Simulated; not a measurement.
# Au4Se8Na4, r2SCAN: a self-consistent calculation at fixed positions

Program: an electronic-structure code (development build), plane waves with its own PAW datasets. The cell is strained, with displaced atoms. It was generated, and needn't be a real material.

## Input

Lengths are in Å, energies in eV and positions fractional. Keys for the starting density, mixing and convergence are left out.

```yaml
crystal:
  lattice:
    - [7.141618, 0.017156, -0.00435]
    - [0.020549, 8.55505, 0.002794]
    - [-1.808453, -0.00217, 6.605054]
  atoms:
    - { symbol: Au, position: [0.206405, 0.651037, 0.990191] }
    - { symbol: Au, position: [0.815696, 0.139976, 0.499397] }
    - { symbol: Au, position: [0.746262, 0.382745, 0.010982] }
    - { symbol: Au, position: [0.18314, 0.901508, 0.494886] }
    - { symbol: Se, position: [0.433424, 0.803853, 0.273686] }
    - { symbol: Se, position: [0.560128, 0.348907, 0.246369] }
    - { symbol: Se, position: [0.565022, 0.182364, 0.760879] }
    - { symbol: Se, position: [0.412895, 0.672341, 0.73323] }
    - { symbol: Na, position: [0.312058, 0.367128, 0.506343] }
    - { symbol: Na, position: [0.731884, 0.844506, 0.014361] }
    - { symbol: Na, position: [0.720035, 0.634923, 0.503468] }
    - { symbol: Na, position: [0.204481, 0.10643, 0.940682] }
    - { symbol: Se, position: [0.968501, 0.5644, 0.204291] }
    - { symbol: Se, position: [0.02637, 0.095333, 0.30619] }
    - { symbol: Se, position: [0.010489, 0.398897, 0.786856] }
    - { symbol: Se, position: [0.975897, 0.925305, 0.707635] }
kpoints:
  mp_grid: { grid: [3, 2, 3], shift: [0.5, 0.5, 0.5] }
magnetization:
  spin_polarized: false
scf:
  occupations: { method: fermi_dirac }
  lower_state_search: "off"
hamiltonian:
  pseudopotentials: { kind: paw }
  xc: r2scan
basis:
  ecutwfc: 500
```

## Result

- Free energy: -102439.7352 eV per cell, -6402.4835 eV per atom (its zero depends on the PAW datasets)
- Energy extrapolated to zero smearing: -102439.7204 eV per cell
- Valence electrons: 240
- k-points at the start of the run: 9
- Spin: not polarised

Electrons near each atom are the smooth valence density's integral over a sphere (radii in Å: Au 1.40, Se 1.40, Na 1.40). The spheres may overlap, only waves up to 11 Å⁻¹ are summed, and the values aren't ionic charges.

| Atom | Electrons |
|---|---|
| Au 1 | 17.79 |
| Au 2 | 17.92 |
| Au 3 | 17.99 |
| Au 4 | 18.05 |
| Se 5 | 14.94 |
| Se 6 | 15.03 |
| Se 7 | 14.97 |
| Se 8 | 14.93 |
| Na 9 | 8.29 |
| Na 10 | 8.19 |
| Na 11 | 8.28 |
| Na 12 | 8.31 |
| Se 13 | 15.07 |
| Se 14 | 15.48 |
| Se 15 | 14.87 |
| Se 16 | 15.25 |

Long-wave Fourier components of the smooth valence density, as the integral over the cell of the density times exp(-iG·r), in electrons:

| h k l | d, Å | Re | Im |
|---|---|---|---|
| 0 1 0 | 8.555 | -2.44 | -2.21 |
| 1 0 0 | 6.887 | 19.6 | 0.76 |
| 0 0 1 | 6.604 | -4.42 | 2.68 |
| 1 0 -1 | 5.558 | -8.63 | 1.18 |
| 1 1 0 | 5.377 | 53.0 | -11.3 |
| 1 -1 0 | 5.352 | -23.2 | -5.06 |
| 0 1 1 | 5.229 | -33.6 | 10.2 |
| 0 1 -1 | 5.226 | -39.9 | -3.12 |
| 1 1 -1 | 4.668 | -4.82 | 3.83 |
| 1 -1 -1 | 4.654 | -15.2 | -6.36 |
| 0 2 0 | 4.277 | -8.92 | 1.06 |
| 1 0 1 | 4.239 | 3.19 | 5.81 |
| 1 1 1 | 3.803 | -37.6 | 4.67 |
| 1 -1 1 | 3.793 | -38.8 | -7.92 |

This state isn't known to be the ground state.
